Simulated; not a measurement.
# O3LaV, PBE: a self-consistent calculation at fixed positions

Program: an electronic-structure code (development build), plane waves with its own PAW datasets. The cell is strained, with displaced atoms. It was generated, and needn't be a real material.

## Input

Lengths are in Å, energies in eV and positions fractional. Keys for the starting density, mixing and convergence are left out.

```yaml
crystal:
  lattice:
    - [3.89312, -0.023424, 0.016137]
    - [-0.023424, 3.937053, -0.127827]
    - [0.016137, -0.127827, 3.996873]
  atoms:
    - { symbol: O, position: [0.460943, 0.44688, 0.992731] }
    - { symbol: O, position: [0.002203, 0.453086, 0.505063] }
    - { symbol: O, position: [0.516343, 0.956185, 0.513484] }
    - { symbol: La, position: [0.041475, 0.985276, 0.985606] }
    - { symbol: V, position: [0.500586, 0.477574, 0.495448] }
kpoints:
  mp_grid: { grid: [5, 5, 5], shift: [0.0, 0.0, 0.0] }
magnetization:
  spin_polarized: false
scf:
  occupations: { method: fermi_dirac }
  lower_state_search: "off"
hamiltonian:
  pseudopotentials: { kind: paw }
  xc: pbe
basis:
  ecutwfc: 420
```

## Result

- Free energy: -10871.4162 eV per cell, -2174.2832 eV per atom (its zero depends on the PAW datasets)
- Energy extrapolated to zero smearing: -10871.3708 eV per cell
- Valence electrons: 42
- k-points at the start of the run: 63
- Spin: not polarised

Electrons near each atom are the smooth valence density's integral over a sphere (radii in Å: O 0.95, La 1.40, V 1.40). The spheres may overlap, only waves up to 11 Å⁻¹ are summed, and the values aren't ionic charges.

| Atom | Electrons |
|---|---|
| O 1 | 5.71 |
| O 2 | 5.72 |
| O 3 | 5.71 |
| La 4 | 8.16 |
| V 5 | 13.22 |

Long-wave Fourier components of the smooth valence density, as the integral over the cell of the density times exp(-iG·r), in electrons:

| h k l | d, Å | Re | Im |
|---|---|---|---|
| 0 0 1 | 3.990 | -9.05 | 1.10 |
| 0 1 0 | 3.931 | -8.67 | -2.62 |
| 1 0 0 | 3.893 | -9.05 | -2.27 |
| 0 1 -1 | 2.895 | 7.65 | -0.50 |
| 1 0 1 | 2.797 | 7.18 | -2.26 |
| 1 -1 0 | 2.782 | 7.27 | 0.17 |
| 1 0 -1 | 2.776 | 6.91 | -2.48 |
| 1 1 0 | 2.750 | 6.37 | 0.89 |
| 0 1 1 | 2.714 | 6.87 | 0.63 |
| 1 -1 1 | 2.339 | 6.03 | -2.88 |
| 1 1 -1 | 2.308 | 5.67 | 2.59 |
| 1 -1 -1 | 2.229 | 5.69 | -2.22 |
| 1 1 1 | 2.224 | 5.38 | 2.00 |
| 0 0 2 | 1.995 | 16.0 | 0.15 |

This state isn't known to be the ground state.
